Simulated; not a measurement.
# Tl2HgSiNi4, PBEsol: a self-consistent calculation at fixed positions

Program: an electronic-structure code (development build), plane waves with its own PAW datasets. The cell is a known structure type with other elements put in, then strained and with its atoms displaced. It was generated, and needn't be a real material.

## Input

Lengths are in Å, energies in eV and positions fractional. Keys for the starting density, mixing and convergence are left out.

```yaml
crystal:
  lattice:
    - [-3.51941, 3.559675, 3.166118]
    - [3.433653, -3.48868, 2.980786]
    - [3.582107, 3.551376, -3.082179]
  atoms:
    - { symbol: Tl, position: [0.520394, 0.013645, 0.516338] }
    - { symbol: Tl, position: [0.963316, 0.49238, 0.487101] }
    - { symbol: Hg, position: [0.514017, 0.504073, 0.00577] }
    - { symbol: Si, position: [0.0317, 0.024162, 0.009367] }
    - { symbol: Ni, position: [0.419493, 0.431908, 0.339201] }
    - { symbol: Ni, position: [0.633218, 0.986842, 0.003591] }
    - { symbol: Ni, position: [0.066242, 0.048521, 0.679112] }
    - { symbol: Ni, position: [0.949021, 0.618593, 0.99954] }
kpoints:
  mp_grid: { grid: [4, 4, 4], shift: [0.5, 0.0, 0.5] }
magnetization:
  spin_polarized: false
scf:
  occupations: { method: fermi_dirac, width: 0.02 }
  lower_state_search: "off"
hamiltonian:
  pseudopotentials: { kind: paw }
  xc: pbesol
basis:
  ecutwfc: 420
```

## Result

- Free energy: -60096.0362 eV per cell, -7512.0045 eV per atom (its zero depends on the PAW datasets)
- Energy extrapolated to zero smearing: -60096.0327 eV per cell
- Valence electrons: 122
- k-points at the start of the run: 32
- Spin: not polarised

Electrons near each atom are the smooth valence density's integral over a sphere (radii in Å: Tl 1.40, Hg 1.40, Si 1.40, Ni 1.38). The spheres may overlap, only waves up to 11 Å⁻¹ are summed, and the values aren't ionic charges.

| Atom | Electrons |
|---|---|
| Tl 1 | 11.27 |
| Tl 2 | 11.28 |
| Hg 3 | 18.88 |
| Si 4 | 3.96 |
| Ni 5 | 17.66 |
| Ni 6 | 17.42 |
| Ni 7 | 17.65 |
| Ni 8 | 17.59 |

Long-wave Fourier components of the smooth valence density, as its integral over the cell times exp(-iG·r), in electrons:

| h k l | d, Å | Re | Im |
|---|---|---|---|
| 0 0 1 | 5.038 | 15.9 | 0.04 |
| 1 -1 0 | 4.947 | 13.7 | -4.36 |
| 1 0 0 | 4.704 | -8.91 | 7.12 |
| 1 0 -1 | 4.688 | -7.65 | -2.72 |
| 0 1 -1 | 4.595 | -7.18 | -8.73 |
| 0 1 0 | 4.557 | -8.93 | -0.49 |
| 1 -1 1 | 3.554 | 4.43 | -0.75 |
| 1 -1 -1 | 3.506 | -0.87 | -1.07 |
| 1 1 -1 | 3.072 | -21.3 | 9.84 |
| 1 0 1 | 2.844 | -6.53 | 38.6 |
| 2 -1 0 | 2.841 | -14.9 | -42.2 |
| 1 0 -2 | 2.833 | -11.9 | 39.5 |
| 2 -1 -1 | 2.825 | -14.7 | -35.3 |
| 0 1 -2 | 2.824 | -12.1 | 37.1 |

This state isn't known to be the ground state.
